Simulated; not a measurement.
# FeO3La, r2SCANh: a self-consistent calculation at fixed positions

Program: an electronic-structure code (development build), plane waves with its own PAW datasets. The cell is strained, with displaced atoms. It was generated, and needn't be a real material.

## Input

Lengths are in Å, energies in eV and positions fractional. Keys for the starting density, mixing and convergence are left out.

```yaml
crystal:
  lattice:
    - [3.962491, -0.013279, 0.076948]
    - [-0.013279, 3.978385, -0.029555]
    - [0.076948, -0.029555, 3.766872]
  atoms:
    - { symbol: Fe, position: [0.492823, 0.505315, 0.48907], spin: 4.0 }
    - { symbol: O, position: [0.503619, 0.506298, 1.2e-05] }
    - { symbol: O, position: [0.990166, 0.496062, 0.499271] }
    - { symbol: O, position: [0.511201, 0.990419, 0.490011] }
    - { symbol: La, position: [0.00757, 0.988739, 0.998563] }
kpoints:
  mp_grid: { grid: [5, 5, 5], shift: [0, 0, 0] }
magnetization:
  spin_polarized: true
scf:
  occupations: { method: cold, width: 0.1773 }
hamiltonian:
  pseudopotentials: { kind: paw }
  xc: r2scanh
basis:
  ecutwfc: 500
```

## Result

- Free energy: -12460.4956 eV per cell, -2492.0991 eV per atom (its zero depends on the PAW datasets)
- Energy extrapolated to zero smearing: -12460.4956 eV per cell
- Valence electrons: 45
- k-points at the start of the run: 63
- Spin: collinear
- Total spin moment of the cell: about 5.0 μB

Electrons near each atom are the smooth valence density's integral over a sphere (radii in Å: Fe 1.40, O 0.95, La 1.40). The spheres may overlap, only waves up to 11 Å⁻¹ are summed, and the values aren't ionic charges. The spin moments are the program's own, from other spheres that don't overlap.

| Atom | Electrons | Spin moment, μB |
|---|---|---|
| Fe 1 | 16.44 | 3.89 |
| O 2 | 5.82 | 0.24 |
| O 3 | 5.77 | 0.22 |
| O 4 | 5.78 | 0.21 |
| La 5 | 8.02 | -0.01 |

Long-wave Fourier components of the smooth valence density, as the integral over the cell of the density times exp(-iG·r), in electrons:

| h k l | d, Å | Re | Im |
|---|---|---|---|
| 0 1 0 | 3.978 | -12.1 | 1.24 |
| 1 0 0 | 3.960 | -12.1 | -0.04 |
| 0 0 1 | 3.764 | -12.0 | -1.15 |
| 1 -1 0 | 2.815 | 9.90 | 0.92 |
| 1 1 0 | 2.798 | 9.87 | -0.40 |
| 1 0 1 | 2.784 | 9.75 | 0.86 |
| 0 1 -1 | 2.755 | 9.65 | -0.61 |
| 0 1 1 | 2.714 | 9.58 | 0.41 |
| 1 0 -1 | 2.676 | 9.40 | -1.14 |
| 1 -1 1 | 2.298 | 3.89 | -1.67 |
| 1 1 1 | 2.264 | 3.64 | -0.39 |
| 1 1 -1 | 2.227 | 3.42 | 0.37 |
| 1 -1 -1 | 2.214 | 3.28 | -0.84 |
| 0 2 0 | 1.989 | 18.7 | -0.09 |

This state isn't known to be the ground state. A hybrid can settle in a wrong state on a partly filled d or f shell, so these values are doubtful.
